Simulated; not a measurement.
# C4O8Zn2, PBE: a self-consistent calculation at fixed positions

Program: an electronic-structure code (development build), plane waves with its own PAW datasets. The cell is a slab in vacuum. It was generated, and needn't be a real material.

## Input

Lengths are in Å, energies in eV and positions fractional. Keys for the starting density, mixing and convergence are left out.

```yaml
crystal:
  lattice:
    - [5.635272, 0.0, 0.0]
    - [-2.789789, 5.217783, 0.0]
    - [0.0, 0.0, 21.60741983]
  atoms:
    - { symbol: C, position: [0.340588, 0.668066, 0.41724163] }
    - { symbol: C, position: [0.144976, 0.823004, 0.52635843] }
    - { symbol: C, position: [0.811717, 0.648253, 0.41690876] }
    - { symbol: C, position: [0.335914, 0.159936, 0.41965852] }
    - { symbol: O, position: [0.287792, 0.652369, 0.58121108] }
    - { symbol: O, position: [0.792363, 0.136403, 0.58309124] }
    - { symbol: O, position: [0.807207, 0.635248, 0.57889692] }
    - { symbol: O, position: [0.990161, 0.500198, 0.46891768] }
    - { symbol: O, position: [0.487375, 0.475998, 0.4666306] }
    - { symbol: O, position: [0.990484, 0.981927, 0.47235787] }
    - { symbol: O, position: [0.287466, 0.124156, 0.58005161] }
    - { symbol: O, position: [0.454156, 0.975375, 0.47017431] }
    - { symbol: Zn, position: [0.796889, 0.131011, 0.49588094] }
    - { symbol: Zn, position: [0.463075, 0.457267, 0.55146542] }
kpoints:
  mp_grid: { grid: [4, 4, 1], shift: [0.5, 0.0, 0.0] }
magnetization:
  spin_polarized: false
scf:
  occupations: { method: fermi_dirac }
hamiltonian:
  pseudopotentials: { kind: paw }
  xc: pbe
basis:
  ecutwfc: 420
```

## Result

- Free energy: -12141.0218 eV per cell, -867.2158 eV per atom (its zero depends on the PAW datasets)
- Energy extrapolated to zero smearing: -12140.8808 eV per cell
- Valence electrons: 88
- k-points at the start of the run: 8
- Spin: not polarised

Electrons near each atom are the smooth valence density's integral over a sphere (radii in Å: C 1.06, O 0.95, Zn 1.40). The spheres may overlap, only waves up to 11 Å⁻¹ are summed, and the values aren't ionic charges.

| Atom | Electrons |
|---|---|
| C 1 | 2.91 |
| C 2 | 2.98 |
| C 3 | 2.93 |
| C 4 | 2.97 |
| O 5 | 5.30 |
| O 6 | 5.25 |
| O 7 | 5.35 |
| O 8 | 5.39 |
| O 9 | 5.47 |
| O 10 | 5.49 |
| O 11 | 5.35 |
| O 12 | 5.52 |
| Zn 13 | 12.56 |
| Zn 14 | 12.47 |

Long-wave Fourier components of the smooth valence density, as its integral over the cell times exp(-iG·r), in electrons:

| h k l | d, Å | Re | Im |
|---|---|---|---|
| 0 0 1 | 21.607 | -81.5 | 5.54 |
| 0 0 2 | 10.804 | 64.0 | -9.29 |
| 0 0 3 | 7.202 | -40.4 | 9.95 |
| 0 0 4 | 5.402 | 16.9 | -7.03 |
| 0 1 0 | 5.218 | -2.52 | -3.64 |
| 0 1 1 | 5.072 | 3.27 | 2.45 |
| 0 1 -1 | 5.072 | 0.48 | 5.47 |
| 1 0 0 | 4.970 | -5.97 | 1.17 |
| 1 -1 0 | 4.947 | 3.98 | 0.49 |
| 1 0 1 | 4.843 | 5.34 | -3.02 |
| 1 0 -1 | 4.843 | 5.24 | -0.30 |
| 1 -1 1 | 4.823 | -4.03 | 0.65 |
| 1 -1 -1 | 4.823 | -2.92 | -2.59 |
| 0 1 2 | 4.699 | -2.36 | -1.66 |

This state isn't known to be the ground state.
